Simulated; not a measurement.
# Co2N4C2NaScTe2, r2SCAN: a self-consistent calculation at fixed positions

Program: an electronic-structure code (development build), plane waves with its own PAW datasets. The cell is a stack of two films. It was generated, and needn't be a real material.

## Input

Lengths are in Å, energies in eV and positions fractional. Keys for the starting density, mixing and convergence are left out.

```yaml
crystal:
  lattice:
    - [3.623615, -0.011451, -0.038366]
    - [-0.028255, 9.172013, -0.026779]
    - [-0.069383, -0.019627, 6.675238]
  atoms:
    - { symbol: Co, position: [0.594956, 0.555118, 0.060545] }
    - { symbol: Co, position: [0.600258, 0.048694, 0.068533] }
    - { symbol: "N", position: [0.587561, 0.446535, 0.293567] }
    - { symbol: "N", position: [0.12782, 0.934054, 0.173281] }
    - { symbol: "N", position: [0.611253, 0.162019, 0.30447] }
    - { symbol: "N", position: [0.103756, 0.669382, 0.180133] }
    - { symbol: C, position: [0.616663, 0.310066, 0.309522] }
    - { symbol: C, position: [0.116863, 0.79707, 0.194051] }
    - { symbol: Na, position: [0.179708, 0.985532, 0.677991] }
    - { symbol: Sc, position: [0.224221, 0.486533, 0.694877] }
    - { symbol: Te, position: [0.709595, 0.716235, 0.669593] }
    - { symbol: Te, position: [0.694877, 0.255782, 0.689154] }
kpoints:
  mp_grid: { grid: [5, 2, 3], shift: [0.5, 0.0, 0.5] }
magnetization:
  spin_polarized: false
scf:
  occupations: { method: methfessel_paxton, width: 0.0877 }
  lower_state_search: "off"
hamiltonian:
  pseudopotentials: { kind: paw }
  xc: r2scan
total_charge: -2
basis:
  ecutwfc: 500
```

## Result

- Free energy: -29906.0269 eV per cell, -2492.1689 eV per atom (its zero depends on the PAW datasets)
- Energy extrapolated to zero smearing: -29906.0274 eV per cell
- Valence electrons: 116
- k-points at the start of the run: 16
- Spin: not polarised

Electrons near each atom are the smooth valence density's integral over a sphere (radii in Å: Co 1.39, N 1.02, C 1.06, Na 1.40, Sc 1.40, Te 1.40). The spheres may overlap, only waves up to 11 Å⁻¹ are summed, and the values aren't ionic charges.

| Atom | Electrons |
|---|---|
| Co 1 | 16.63 |
| Co 2 | 16.53 |
| N 3 | 5.32 |
| N 4 | 5.24 |
| N 5 | 5.12 |
| N 6 | 5.43 |
| C 7 | 4.80 |
| C 8 | 5.35 |
| Na 9 | 8.30 |
| Sc 10 | 9.65 |
| Te 11 | 14.36 |
| Te 12 | 14.35 |

Long-wave Fourier components of the smooth valence density, as its integral over the cell times exp(-iG·r), in electrons:

| h k l | d, Å | Re | Im |
|---|---|---|---|
| 0 1 0 | 9.172 | -5.38 | 0.76 |
| 0 0 1 | 6.674 | 11.5 | 5.54 |
| 0 1 -1 | 5.412 | 1.81 | 10.2 |
| 0 1 1 | 5.381 | 4.25 | 1.00 |
| 0 2 0 | 4.586 | 12.6 | -17.4 |
| 0 2 -1 | 3.790 | 28.0 | -1.28 |
| 0 2 1 | 3.769 | 19.8 | -26.9 |
| 1 0 0 | 3.623 | -25.1 | 22.3 |
| 1 -1 0 | 3.377 | -2.21 | -15.6 |
| 1 1 0 | 3.362 | 14.8 | 6.65 |
| 0 0 2 | 3.337 | -18.6 | -46.2 |
| 1 0 -1 | 3.212 | -13.4 | -1.36 |
| 1 0 1 | 3.156 | -13.2 | 13.1 |
| 0 1 -2 | 3.142 | -8.26 | 6.11 |

This state isn't known to be the ground state.
